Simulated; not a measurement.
# Tl5SbI2O2, a composed functional: a self-consistent calculation at fixed positions

Program: an electronic-structure code (development build), plane waves with its own PAW datasets. The cell is a crystal's, with a point defect. It was generated, and needn't be a real material.

## Input

Lengths are in Å, energies in eV and positions fractional. Keys for the starting density, mixing and convergence are left out.

```yaml
crystal:
  lattice:
    - [3.535519, 6.00103, 0.031003]
    - [-3.553603, 6.011471, -0.086788]
    - [0.104824, -0.028662, 6.46284]
  atoms:
    - { symbol: Tl, position: [0.15933, 0.157371, 0.256888] }
    - { symbol: Tl, position: [0.848859, 0.30433, 0.744761] }
    - { symbol: Sb, position: [0.679563, 0.176237, 0.236477] }
    - { symbol: Tl, position: [0.851963, 0.833203, 0.762661] }
    - { symbol: Tl, position: [0.160881, 0.681813, 0.272593] }
    - { symbol: Tl, position: [0.318298, 0.844342, 0.740039] }
    - { symbol: I, position: [0.657079, 0.65966, 0.240963] }
    - { symbol: I, position: [0.329213, 0.32032, 0.753435] }
    - { symbol: O, position: [0.009535, 0.988474, 0.998929] }
    - { symbol: O, position: [0.003957, 0.977319, 0.498233] }
kpoints:
  mp_grid: { grid: [2, 2, 2], shift: [0, 0, 0] }
magnetization:
  spin_polarized: false
scf:
  occupations: { method: fermi_dirac }
hamiltonian:
  pseudopotentials: { kind: paw }
  xc:
    exchange: pbe
    correlation: pbe
    exx: { coeff: 0.405, omega: 0.312 }
basis:
  ecutwfc: 420
```

## Result

The hybrid ran on the mesh above. Its free energy and density were then corrected to a 3×3×3 mesh, by adding the change that a PBE run showed between the two meshes.

- Free energy: -79912.7365 eV per cell, -7991.2737 eV per atom (its zero depends on the PAW datasets)
- Valence electrons: 126
- k-points at the start of the run: 8
- Spin: not polarised

Electrons near each atom are the smooth valence density's integral over a sphere (radii in Å: Tl 1.40, Sb 1.40, I 1.40, O 0.95). The spheres may overlap, only waves up to 11 Å⁻¹ are summed, and the values aren't ionic charges.

| Atom | Electrons |
|---|---|
| Tl 1 | 11.20 |
| Tl 2 | 11.21 |
| Sb 3 | 12.73 |
| Tl 4 | 11.23 |
| Tl 5 | 11.24 |
| Tl 6 | 11.21 |
| I 7 | 15.05 |
| I 8 | 15.09 |
| O 9 | 5.57 |
| O 10 | 5.60 |

Long-wave Fourier components of the smooth valence density, as its integral over the cell times exp(-iG·r), in electrons:

| h k l | d, Å | Re | Im |
|---|---|---|---|
| 0 0 1 | 6.460 | 0.06 | -1.79 |
| 0 1 0 | 6.111 | 12.0 | -2.12 |
| 1 0 0 | 6.096 | 10.5 | -0.24 |
| 1 1 0 | 6.006 | 13.5 | 0.21 |
| 0 1 -1 | 4.514 | -5.91 | -3.16 |
| 1 0 1 | 4.487 | 8.60 | 6.28 |
| 1 1 -1 | 4.418 | 6.06 | 4.59 |
| 1 0 -1 | 4.382 | -11.3 | 0.49 |
| 1 1 1 | 4.379 | -8.42 | -3.64 |
| 0 1 1 | 4.368 | 6.64 | 0.60 |
| 1 -1 0 | 3.543 | 15.3 | -2.86 |
| 1 2 0 | 3.490 | 18.3 | 1.90 |
| 2 1 0 | 3.482 | 15.3 | 5.19 |
| 0 0 2 | 3.230 | -57.9 | 0.32 |

This state isn't known to be the ground state.
